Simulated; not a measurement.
# CdNa4Se2, r2SCAN0: a self-consistent calculation at fixed positions

Program: an electronic-structure code (development build), plane waves with its own PAW datasets. The cell is a known structure type with other elements put in, then strained and with its atoms displaced. It was generated, and needn't be a real material.

## Input

Lengths are in Å, energies in eV and positions fractional. Keys for the starting density, mixing and convergence are left out.

```yaml
crystal:
  lattice:
    - [3.089055, 5.247989, -0.201814]
    - [-2.847085, 5.108288, -0.205061]
    - [-2.922601, 1.284262, 8.949045]
  atoms:
    - { symbol: Cd, position: [0.000936, 0.99975, 0.999924] }
    - { symbol: Na, position: [0.366913, 0.239932, 0.168222] }
    - { symbol: Na, position: [0.595657, 0.772409, 0.833965] }
    - { symbol: Se, position: [0.091689, 0.814982, 0.275294] }
    - { symbol: Se, position: [0.922459, 0.15936, 0.731817] }
    - { symbol: Na, position: [0.219916, 0.57189, 0.618244] }
    - { symbol: Na, position: [0.788051, 0.417384, 0.373224] }
kpoints:
  mp_grid: { grid: [2, 2, 1], shift: [0, 0, 0] }
magnetization:
  spin_polarized: false
scf:
  occupations: { method: gaussian, width: 0.0473 }
hamiltonian:
  pseudopotentials: { kind: paw }
  xc: r2scan0
basis:
  ecutwfc: 500
```

## Result

The hybrid ran on the mesh above. Its free energy and density were then corrected to a 4×4×2 mesh, by adding the change that an r2SCAN run showed between the two meshes.

- Free energy: -25179.6150 eV per cell, -3597.0879 eV per atom (its zero depends on the PAW datasets)
- Valence electrons: 88
- k-points at the start of the run: 4
- Spin: not polarised

Electrons near each atom are the smooth valence density's integral over a sphere (radii in Å: Cd 1.40, Na 1.40, Se 1.40). The spheres may overlap, only waves up to 11 Å⁻¹ are summed, and the values aren't ionic charges.

| Atom | Electrons |
|---|---|
| Cd 1 | 18.77 |
| Na 2 | 8.12 |
| Na 3 | 8.12 |
| Se 4 | 14.98 |
| Se 5 | 15.01 |
| Na 6 | 8.11 |
| Na 7 | 8.10 |

Long-wave Fourier components of the smooth valence density, as its integral over the cell times exp(-iG·r), in electrons:

| h k l | d, Å | Re | Im |
|---|---|---|---|
| 0 0 1 | 8.997 | 11.1 | -0.29 |
| 1 1 0 | 5.146 | 33.9 | -0.10 |
| 1 0 0 | 5.118 | 33.0 | -2.63 |
| 1 0 -1 | 4.956 | 17.8 | 0.66 |
| 0 1 1 | 4.918 | 31.6 | 2.20 |
| 0 1 0 | 4.790 | 17.6 | 0.55 |
| 1 1 1 | 4.696 | 17.9 | -0.22 |
| 0 0 2 | 4.498 | -16.5 | 1.30 |
| 1 1 -1 | 4.269 | -7.72 | -2.48 |
| 1 0 1 | 4.071 | -6.34 | -0.54 |
| 0 1 2 | 3.959 | -8.91 | 0.64 |
| 1 0 -2 | 3.836 | 18.6 | 0.56 |
| 0 1 -1 | 3.765 | 18.7 | -2.74 |
| 1 1 2 | 3.589 | 18.7 | 1.85 |

This state isn't known to be the ground state.
